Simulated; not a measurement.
# S4Cs2Fe2, revPBE: a self-consistent calculation at fixed positions

Program: an electronic-structure code (development build), plane waves with its own PAW datasets. The cell is strained, with displaced atoms. It was generated, and needn't be a real material.

## Input

Lengths are in Å, energies in eV and positions fractional. Keys for the starting density, mixing and convergence are left out.

```yaml
crystal:
  lattice:
    - [-0.023186, -0.002403, 5.581031]
    - [7.209158, 0.001662, -0.030502]
    - [3.617561, 6.103703, -2.808408]
  atoms:
    - { symbol: S, position: [0.018098, 0.244458, 0.977035] }
    - { symbol: S, position: [0.995682, 0.79278, 0.979714] }
    - { symbol: Cs, position: [0.306705, 0.698085, 0.66155] }
    - { symbol: Cs, position: [0.635727, 0.309243, 0.330303] }
    - { symbol: Fe, position: [0.259197, 0.00376, 0.039742] }
    - { symbol: Fe, position: [0.702935, 0.001458, 0.974787] }
    - { symbol: S, position: [0.627073, 0.845302, 0.273438] }
    - { symbol: S, position: [0.327839, 0.138783, 0.722883] }
kpoints:
  mp_grid: { grid: [4, 3, 3], shift: [0.5, 0.5, 0.5] }
magnetization:
  spin_polarized: false
scf:
  occupations: { method: fermi_dirac }
  lower_state_search: "off"
hamiltonian:
  pseudopotentials: { kind: paw }
  xc: revpbe
basis:
  ecutwfc: 420
```

## Result

- Free energy: -23946.1619 eV per cell, -2993.2702 eV per atom (its zero depends on the PAW datasets)
- Energy extrapolated to zero smearing: -23945.9903 eV per cell
- Valence electrons: 74
- k-points at the start of the run: 18
- Spin: not polarised

Electrons near each atom are the smooth valence density's integral over a sphere (radii in Å: S 1.32, Cs 1.40, Fe 1.40). The spheres may overlap, only waves up to 11 Å⁻¹ are summed, and the values aren't ionic charges.

| Atom | Electrons |
|---|---|
| S 1 | 5.53 |
| S 2 | 5.37 |
| Cs 3 | 6.70 |
| Cs 4 | 6.69 |
| Fe 5 | 16.63 |
| Fe 6 | 16.06 |
| S 7 | 5.56 |
| S 8 | 5.45 |

Long-wave Fourier components of the smooth valence density, as its integral over the cell times exp(-iG·r), in electrons:

| h k l | d, Å | Re | Im |
|---|---|---|---|
| 0 1 1 | 6.208 | 28.6 | -1.32 |
| 0 1 0 | 6.206 | 32.2 | -0.24 |
| 0 0 1 | 6.102 | 30.1 | -0.10 |
| 1 0 -1 | 5.077 | -2.20 | -3.18 |
| 1 0 0 | 5.074 | -6.99 | -2.83 |
| 1 -1 -1 | 4.431 | 4.62 | 1.19 |
| 1 1 0 | 4.395 | -2.46 | -0.57 |
| 0 2 1 | 3.604 | 32.1 | -0.67 |
| 1 -1 -2 | 3.587 | 4.57 | 0.60 |
| 1 -1 0 | 3.584 | -5.79 | -1.32 |
| 1 1 -1 | 3.567 | -3.40 | -0.59 |
| 1 1 1 | 3.566 | -10.4 | -0.80 |
| 0 1 2 | 3.543 | 25.9 | -2.45 |
| 0 1 -1 | 3.542 | 27.1 | -0.16 |

This state isn't known to be the ground state.
